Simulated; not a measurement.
# Pt2Ca, r2SCAN: a self-consistent calculation at fixed positions

Program: an electronic-structure code (development build), plane waves with its own PAW datasets. The cell is a known structure type with other elements put in, at an estimated volume. It was generated, and needn't be a real material.

## Input

Lengths are in Å, energies in eV and positions fractional. Keys for the starting density, mixing and convergence are left out.

```yaml
crystal:
  lattice:
    - [0.0, 4.146863, 0.0]
    - [4.146863, 0.0, 0.0]
    - [2.073432, 2.073432, -4.827841]
  atoms:
    - { symbol: Pt, position: [0.75, 0.25, 0.5] }
    - { symbol: Pt, position: [0.25, 0.75, 0.5] }
    - { symbol: Ca, position: [0.0, 0.0, 0.0] }
kpoints:
  mp_grid: { grid: [5, 5, 4], shift: [0.0, 0.0, 0.0] }
magnetization:
  spin_polarized: false
scf:
  occupations: { method: gaussian, width: 0.0378 }
  lower_state_search: "off"
hamiltonian:
  pseudopotentials: { kind: paw }
  xc: r2scan
basis:
  ecutwfc: 500
```

## Result

- Free energy: -26896.0610 eV per cell, -8965.3537 eV per atom (its zero depends on the PAW datasets)
- Energy extrapolated to zero smearing: -26896.0598 eV per cell
- Valence electrons: 46
- k-points at the start of the run: 33
- Spin: not polarised

Electrons near each atom are the smooth valence density's integral over a sphere (radii in Å: Pt 1.40, Ca 1.40). The spheres may overlap, only waves up to 11 Å⁻¹ are summed, and the values aren't ionic charges.

| Atom | Electrons |
|---|---|
| Pt 1 | 16.77 |
| Pt 2 | 16.77 |
| Ca 3 | 8.33 |

Long-wave Fourier components of the smooth valence density, as its integral over the cell times exp(-iG·r), in electrons:

| h k l | d, Å | Re | Im |
|---|---|---|---|
| 0 0 1 | 4.828 | -22.0 | 0.00 |
| 0 1 0 | 3.810 | 6.60 | 0.00 |
| 0 1 1 | 3.810 | 6.60 | 0.00 |
| 1 0 0 | 3.810 | 6.60 | 0.00 |
| 1 0 1 | 3.810 | 6.60 | 0.00 |
| 1 -1 0 | 2.932 | -15.7 | 0.00 |
| 1 1 1 | 2.932 | -15.7 | 0.00 |
| 0 1 2 | 2.543 | 4.77 | 0.00 |
| 0 1 -1 | 2.543 | 4.77 | 0.00 |
| 1 0 2 | 2.543 | 4.77 | 0.00 |
| 1 0 -1 | 2.543 | 4.77 | 0.00 |
| 1 1 0 | 2.506 | 22.6 | 0.00 |
| 1 1 2 | 2.506 | 22.6 | 0.00 |
| 1 -1 1 | 2.506 | 22.6 | 0.00 |

This state isn't known to be the ground state.
